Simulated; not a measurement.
# Sn2Lu2Pd4, PBE +U: a self-consistent calculation at fixed positions

Program: an electronic-structure code (development build), plane waves with its own PAW datasets. The cell is a slab in vacuum. It was generated, and needn't be a real material.

## Input

Lengths are in Å, energies in eV and positions fractional. Keys for the starting density, mixing and convergence are left out.

```yaml
crystal:
  lattice:
    - [4.60237, 0.0, 0.0]
    - [2.187773, 3.983452, 0.0]
    - [0.0, 0.0, 23.66746053]
  atoms:
    - { symbol: Sn, position: [0.793975, 0.879348, 0.48341868] }
    - { symbol: Sn, position: [0.197067, 0.075181, 0.64085712] }
    - { symbol: Lu, position: [0.18499, 0.10169, 0.39808674] }
    - { symbol: Lu, position: [0.481349, 0.489767, 0.57208381] }
    - { symbol: Pd, position: [0.443974, 0.458416, 0.44240202] }
    - { symbol: Pd, position: [0.78608, 0.873758, 0.62729173] }
    - { symbol: Pd, position: [0.874252, 0.720489, 0.35914288] }
    - { symbol: Pd, position: [0.158933, 0.127392, 0.53911996] }
kpoints:
  mp_grid: { grid: [5, 5, 1], shift: [0.0, 0.0, 0.0] }
magnetization:
  spin_polarized: false
scf:
  occupations: { method: fermi_dirac, width: 0.0908 }
  lower_state_search: "off"
hamiltonian:
  pseudopotentials: { kind: paw }
  xc: pbe
  hubbard:
    projectors: all-electron-ortho-atomic
    sites: [{ species: Pd, l: d, u_eff: 3.94 }]
efield:
  axis: 3
  dipole_correction: true
basis:
  ecutwfc: 420
```

## Result

- Free energy: -69402.0782 eV per cell, -8675.2598 eV per atom (its zero depends on the PAW datasets)
- Energy extrapolated to zero smearing: -69402.0109 eV per cell
- Valence electrons: 150
- k-points at the start of the run: 13
- Spin: not polarised

Electrons near each atom are the smooth valence density's integral over a sphere (radii in Å: Sn 1.40, Lu 1.40, Pd 1.40). The spheres may overlap, only waves up to 11 Å⁻¹ are summed, and the values aren't ionic charges.

| Atom | Electrons |
|---|---|
| Sn 1 | 12.35 |
| Sn 2 | 12.57 |
| Lu 3 | 22.88 |
| Lu 4 | 22.98 |
| Pd 5 | 17.52 |
| Pd 6 | 17.56 |
| Pd 7 | 17.30 |
| Pd 8 | 17.64 |

Eigenvalues of the Hubbard occupation matrices (for one spin):

- Pd 5 4d: 0.94 0.94 0.95 0.96 0.96
- Pd 6 4d: 0.93 0.94 0.95 0.96 0.97
- Pd 7 4d: 0.95 0.95 0.96 0.96 0.97
- Pd 8 4d: 0.93 0.94 0.94 0.95 0.96

Long-wave Fourier components of the smooth valence density, as its integral over the cell times exp(-iG·r), in electrons:

| h k l | d, Å | Re | Im |
|---|---|---|---|
| 0 0 1 | 23.668 | -123 | 2.33 |
| 0 0 2 | 11.834 | 56.8 | -3.24 |
| 0 0 3 | 7.889 | 9.16 | 2.83 |
| 0 0 4 | 5.917 | -43.8 | -2.63 |
| 0 0 5 | 4.734 | 40.6 | 4.02 |
| 1 0 0 | 4.034 | 1.60 | -13.1 |
| 0 1 0 | 3.983 | 15.6 | -0.52 |
| 1 0 1 | 3.977 | 0.68 | 3.20 |
| 1 0 -1 | 3.977 | 5.52 | 22.8 |
| 0 0 6 | 3.945 | -17.0 | -6.78 |
| 1 1 0 | 3.936 | -1.88 | -2.35 |
| 0 1 1 | 3.928 | -7.34 | 8.38 |
| 0 1 -1 | 3.928 | -12.1 | -0.39 |
| 1 1 1 | 3.882 | -4.07 | 11.2 |

This state isn't known to be the ground state.
